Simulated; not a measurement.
# Zn2P2Ca, a composed functional: a self-consistent calculation at fixed positions

Program: an electronic-structure code (development build), plane waves with its own PAW datasets. The cell matches entry 7221217 of the Crystallography Open Database, at 0.985 times its volume per atom.

## Input

Lengths are in Å, energies in eV and positions fractional. Keys for the starting density, mixing and convergence are left out.

```yaml
crystal:
  lattice:
    - [2.008639, 3.479064, 0.0]
    - [-2.008639, 3.479064, 0.0]
    - [0.0, 0.0, 6.800919]
  atoms:
    - { symbol: Zn, position: [0.3333, 0.3334, 0.6318] }
    - { symbol: Zn, position: [0.6667, 0.6666, 0.3682] }
    - { symbol: P, position: [0.3333, 0.3334, 0.2606] }
    - { symbol: P, position: [0.6667, 0.6666, 0.7394] }
    - { symbol: Ca, position: [0.0, 0.0, 0.0] }
kpoints:
  mp_grid: { grid: [5, 5, 3], shift: [0.0, 0.0, 0.5] }
magnetization:
  spin_polarized: false
scf:
  occupations: { method: methfessel_paxton, width: 0.0108 }
  lower_state_search: "off"
hamiltonian:
  pseudopotentials: { kind: paw }
  xc: { exchange: { pbe: 0.63, rpbe: 0.37 }, correlation: lyp }
basis:
  ecutwfc: 420
```

## Result

- Free energy: -9981.2331 eV per cell, -1996.2466 eV per atom (its zero depends on the PAW datasets)
- Energy extrapolated to zero smearing: -9981.2331 eV per cell
- Valence electrons: 44
- k-points at the start of the run: 24
- Spin: not polarised

Electrons near each atom are the smooth valence density's integral over a sphere (radii in Å: Zn 1.40, P 1.39, Ca 1.40). The spheres may overlap, only waves up to 11 Å⁻¹ are summed, and the values aren't ionic charges.

| Atom | Electrons |
|---|---|
| Zn 1 | 11.34 |
| Zn 2 | 11.34 |
| P 3 | 4.71 |
| P 4 | 4.71 |
| Ca 5 | 8.47 |

Long-wave Fourier components of the smooth valence density, as its integral over the cell times exp(-iG·r), in electrons:

| h k l | d, Å | Re | Im |
|---|---|---|---|
| 0 0 1 | 6.801 | -6.83 | 0.00 |
| 0 1 0 | 3.479 | -5.28 | 0.00 |
| 1 0 0 | 3.479 | -5.26 | 0.00 |
| 1 1 0 | 3.479 | -5.26 | 0.00 |
| 0 0 2 | 3.401 | -0.07 | 0.00 |
| 0 1 1 | 3.097 | 19.2 | 0.00 |
| 0 1 -1 | 3.097 | 4.20 | 0.00 |
| 1 0 1 | 3.097 | 19.2 | 0.00 |
| 1 0 -1 | 3.097 | 4.18 | 0.00 |
| 1 1 1 | 3.097 | 4.18 | 0.00 |
| 1 1 -1 | 3.097 | 19.2 | 0.00 |
| 0 1 2 | 2.432 | -6.33 | 0.00 |
| 0 1 -2 | 2.432 | 18.8 | 0.00 |
| 1 0 2 | 2.432 | -6.34 | 0.00 |

This state isn't known to be the ground state.
